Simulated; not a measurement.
# LaGe, PBE: a self-consistent calculation at fixed positions

Program: an electronic-structure code (development build), plane waves with its own PAW datasets. The cell is a known structure type with other elements put in, then strained and with its atoms displaced. It was generated, and needn't be a real material.

## Input

Lengths are in Å, energies in eV and positions fractional. Keys for the starting density, mixing and convergence are left out.

```yaml
crystal:
  lattice:
    - [-0.15264, 3.057107, 3.013277]
    - [2.982099, -0.025945, 2.886582]
    - [3.114764, 3.063078, -0.15861]
  atoms:
    - { symbol: La, position: [0.046307, 0.973865, 0.020875] }
    - { symbol: Ge, position: [0.4636, 0.52953, 0.499531] }
kpoints:
  mp_grid: { grid: [5, 5, 5], shift: [0.0, 0.5, 0.5] }
magnetization:
  spin_polarized: false
scf:
  occupations: { method: gaussian, width: 0.0138 }
  lower_state_search: "off"
hamiltonian:
  pseudopotentials: { kind: paw }
  xc: pbe
basis:
  ecutwfc: 420
```

## Result

- Free energy: -10546.0482 eV per cell, -5273.0241 eV per atom (its zero depends on the PAW datasets)
- Energy extrapolated to zero smearing: -10546.0481 eV per cell
- Valence electrons: 25
- k-points at the start of the run: 63
- Spin: not polarised

Electrons near each atom are the smooth valence density's integral over a sphere (radii in Å: La 1.40, Ge 1.40). The spheres may overlap, only waves up to 11 Å⁻¹ are summed, and the values aren't ionic charges.

| Atom | Electrons |
|---|---|
| La 1 | 8.27 |
| Ge 2 | 12.97 |

Long-wave Fourier components of the smooth valence density, as its integral over the cell times exp(-iG·r), in electrons:

| h k l | d, Å | Re | Im |
|---|---|---|---|
| 0 0 1 | 3.663 | -5.47 | -0.73 |
| 1 0 0 | 3.652 | -5.37 | -4.00 |
| 0 1 0 | 3.458 | -5.41 | 2.77 |
| 1 1 1 | 3.419 | -5.69 | -1.75 |
| 0 1 1 | 3.115 | 13.9 | -1.68 |
| 1 0 1 | 3.073 | 13.3 | 0.64 |
| 1 1 0 | 3.019 | 13.7 | -0.06 |
| 1 0 -1 | 2.276 | 9.92 | 1.43 |
| 1 -1 0 | 2.195 | 8.89 | 2.27 |
| 1 1 2 | 2.180 | 9.53 | -0.35 |
| 0 1 -1 | 2.166 | 9.40 | -0.89 |
| 2 1 1 | 2.142 | 8.92 | 1.13 |
| 1 2 1 | 2.074 | 9.05 | -1.20 |
| 1 -1 -1 | 1.923 | -5.22 | -3.21 |

This state isn't known to be the ground state.
